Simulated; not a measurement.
# S2CuSc, PBE: a self-consistent calculation at fixed positions

Program: an electronic-structure code (development build), plane waves with its own PAW datasets. The cell matches entry 1527295 of the Crystallography Open Database, at 1.039 times its volume per atom.

## Input

Lengths are in Å, energies in eV and positions fractional. Keys for the starting density, mixing and convergence are left out.

```yaml
crystal:
  lattice:
    - [1.890364, 3.274204, 0.0]
    - [-1.890364, 3.274204, 0.0]
    - [0.0, 0.0, 6.17547]
  atoms:
    - { symbol: S, position: [0.3333, 0.3334, 0.776] }
    - { symbol: S, position: [0.6667, 0.6666, 0.2542] }
    - { symbol: Cu, position: [0.3333, 0.3334, 0.4126] }
    - { symbol: Sc, position: [0.0, 0.0, 0.0] }
kpoints:
  mp_grid: { grid: [6, 6, 3], shift: [0.0, 0.0, 0.5] }
magnetization:
  spin_polarized: false
scf:
  occupations: { method: fermi_dirac, width: 0.0573 }
  lower_state_search: "off"
hamiltonian:
  pseudopotentials: { kind: paw }
  xc: pbe
basis:
  ecutwfc: 420
```

## Result

- Free energy: -10570.2422 eV per cell, -2642.5606 eV per atom (its zero depends on the PAW datasets)
- Energy extrapolated to zero smearing: -10570.2422 eV per cell
- Valence electrons: 42
- k-points at the start of the run: 34
- Spin: not polarised

Electrons near each atom are the smooth valence density's integral over a sphere (radii in Å: S 1.32, Cu 1.40, Sc 1.40). The spheres may overlap, only waves up to 11 Å⁻¹ are summed, and the values aren't ionic charges.

| Atom | Electrons |
|---|---|
| S 1 | 5.43 |
| S 2 | 5.47 |
| Cu 3 | 18.66 |
| Sc 4 | 9.48 |

Long-wave Fourier components of the smooth valence density, as its integral over the cell times exp(-iG·r), in electrons:

| h k l | d, Å | Re | Im |
|---|---|---|---|
| 0 0 1 | 6.176 | -5.11 | -9.20 |
| 0 1 0 | 3.274 | -3.90 | -13.1 |
| 1 0 0 | 3.274 | -3.89 | -13.1 |
| 1 1 0 | 3.274 | -3.89 | 13.1 |
| 0 0 2 | 3.088 | 7.75 | 14.2 |
| 0 1 1 | 2.893 | 9.76 | 13.9 |
| 0 1 -1 | 2.893 | 14.2 | 6.40 |
| 1 0 1 | 2.893 | 9.75 | 13.9 |
| 1 0 -1 | 2.893 | 14.2 | 6.41 |
| 1 1 1 | 2.893 | 14.2 | -6.41 |
| 1 1 -1 | 2.893 | 9.75 | -13.9 |
| 0 1 2 | 2.246 | 13.1 | -10.7 |
| 0 1 -2 | 2.246 | -6.81 | 0.82 |
| 1 0 2 | 2.246 | 13.2 | -10.7 |

This state isn't known to be the ground state.
